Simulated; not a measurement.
# WOBr4, PBE: a self-consistent calculation at fixed positions

Program: an electronic-structure code (development build), plane waves with its own PAW datasets. The cell is a known structure type with other elements put in, then strained and with its atoms displaced. It was generated, and needn't be a real material.

## Input

Lengths are in Å, energies in eV and positions fractional. Keys for the starting density, mixing and convergence are left out.

```yaml
crystal:
  lattice:
    - [-0.021868, 0.025126, 4.223495]
    - [4.51538, -4.66432, 2.061872]
    - [4.285869, 4.412942, -2.108289]
  atoms:
    - { symbol: W, position: [0.959088, 0.991835, 0.967425] }
    - { symbol: O, position: [0.538588, 0.98904, 0.009708] }
    - { symbol: Br, position: [0.357228, 0.795865, 0.366949] }
    - { symbol: Br, position: [0.161989, 0.678959, 0.807958] }
    - { symbol: Br, position: [0.782667, 0.198912, 0.671859] }
    - { symbol: Br, position: [0.98025, 0.346376, 0.192345] }
kpoints:
  mp_grid: { grid: [5, 3, 3], shift: [0.5, 0.0, 0.0] }
magnetization:
  spin_polarized: false
scf:
  occupations: { method: fermi_dirac }
  lower_state_search: "off"
hamiltonian:
  pseudopotentials: { kind: paw }
  xc: pbe
basis:
  ecutwfc: 420
```

## Result

- Free energy: -22086.5198 eV per cell, -3681.0866 eV per atom (its zero depends on the PAW datasets)
- Energy extrapolated to zero smearing: -22086.5148 eV per cell
- Valence electrons: 48
- k-points at the start of the run: 23
- Spin: not polarised

Electrons near each atom are the smooth valence density's integral over a sphere (radii in Å: W 1.40, O 0.95, Br 1.40). The spheres may overlap, only waves up to 11 Å⁻¹ are summed, and the values aren't ionic charges.

| Atom | Electrons |
|---|---|
| W 1 | 12.47 |
| O 2 | 5.58 |
| Br 3 | 5.97 |
| Br 4 | 6.15 |
| Br 5 | 6.13 |
| Br 6 | 6.00 |

Long-wave Fourier components of the smooth valence density, as the integral over the cell of the density times exp(-iG·r), in electrons:

| h k l | d, Å | Re | Im |
|---|---|---|---|
| 0 1 0 | 6.504 | 15.1 | 1.53 |
| 0 0 1 | 6.150 | 14.4 | 2.52 |
| 0 1 -1 | 4.545 | 12.0 | -2.77 |
| 0 1 1 | 4.395 | 11.1 | 2.64 |
| 1 0 0 | 3.847 | 8.26 | 1.35 |
| 1 0 -1 | 3.821 | 9.67 | -0.17 |
| 1 1 -1 | 3.813 | 9.94 | -2.07 |
| 1 1 0 | 3.792 | 10.0 | 0.52 |
| 0 2 0 | 3.252 | 3.66 | 1.86 |
| 0 0 2 | 3.075 | 4.71 | 3.04 |
| 1 -1 0 | 2.976 | -6.77 | 7.02 |
| 1 -1 -1 | 2.943 | 2.10 | 1.44 |
| 1 2 -1 | 2.932 | -5.73 | 4.96 |
| 0 2 -1 | 2.916 | 5.75 | 0.91 |

This state isn't known to be the ground state.
